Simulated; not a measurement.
# Co2Sb2S2, r2SCAN: a self-consistent calculation at fixed positions

Program: an electronic-structure code (development build), plane waves with its own PAW datasets. The cell is a slab in vacuum. It was generated, and needn't be a real material.

## Input

Lengths are in Å, energies in eV and positions fractional. Keys for the starting density, mixing and convergence are left out.

```yaml
crystal:
  lattice:
    - [3.586675, 0.0, 0.0]
    - [-0.026047, -5.771358, 0.0]
    - [0.0, 0.0, 20.63515836]
  atoms:
    - { symbol: Co, position: [0.96568, 0.032969, 0.58808167], spin: 3.0 }
    - { symbol: Co, position: [0.536768, 0.50297, 0.46824793], spin: -3.0 }
    - { symbol: Sb, position: [0.015327, 0.423789, 0.53423291] }
    - { symbol: Sb, position: [0.554333, 0.878068, 0.52476604] }
    - { symbol: S, position: [0.992581, 0.631737, 0.41191833] }
    - { symbol: S, position: [0.501507, 0.154823, 0.41867119] }
kpoints:
  mp_grid: { grid: [5, 3, 1], shift: [0.5, 0.0, 0.0] }
magnetization:
  spin_polarized: true
scf:
  occupations: { method: fermi_dirac }
hamiltonian:
  pseudopotentials: { kind: paw }
  xc: r2scan
efield:
  axis: 3
  dipole_correction: true
basis:
  ecutwfc: 500
```

## Result

- Free energy: -25068.9552 eV per cell, -4178.1592 eV per atom (its zero depends on the PAW datasets)
- Energy extrapolated to zero smearing: -25068.8757 eV per cell
- Valence electrons: 76
- k-points at the start of the run: 8
- Spin: collinear
- Total spin moment of the cell: about -0.2 μB

Electrons near each atom are the smooth valence density's integral over a sphere (radii in Å: Co 1.39, Sb 1.40, S 1.32). The spheres may overlap, only waves up to 11 Å⁻¹ are summed, and the values aren't ionic charges. The spin moments are the program's own, from other spheres that don't overlap.

| Atom | Electrons | Spin moment, μB |
|---|---|---|
| Co 1 | 16.71 | 1.24 |
| Co 2 | 17.62 | -0.54 |
| Sb 3 | 13.36 | -0.01 |
| Sb 4 | 13.36 | -0.02 |
| S 5 | 5.25 | -0.27 |
| S 6 | 5.09 | -0.23 |

Long-wave Fourier components of the smooth valence density, as its integral over the cell times exp(-iG·r), in electrons:

| h k l | d, Å | Re | Im |
|---|---|---|---|
| 0 0 1 | 20.635 | -70.1 | 4.93 |
| 0 0 2 | 10.318 | 54.4 | -8.78 |
| 0 0 3 | 6.878 | -34.0 | 10.7 |
| 0 1 0 | 5.771 | -3.01 | -0.46 |
| 0 1 1 | 5.558 | 6.12 | 10.3 |
| 0 1 -1 | 5.558 | 3.09 | -10.3 |
| 0 0 4 | 5.159 | 14.6 | -10.1 |
| 0 1 2 | 5.037 | -11.2 | -16.5 |
| 0 1 -2 | 5.037 | -6.31 | 19.0 |
| 0 1 3 | 4.421 | 16.1 | 17.6 |
| 0 1 -3 | 4.421 | 11.3 | -23.5 |
| 0 0 5 | 4.127 | -0.68 | 7.24 |
| 0 1 4 | 3.846 | -18.8 | -14.2 |
| 0 1 -4 | 3.846 | -16.0 | 23.0 |

This state isn't known to be the ground state.
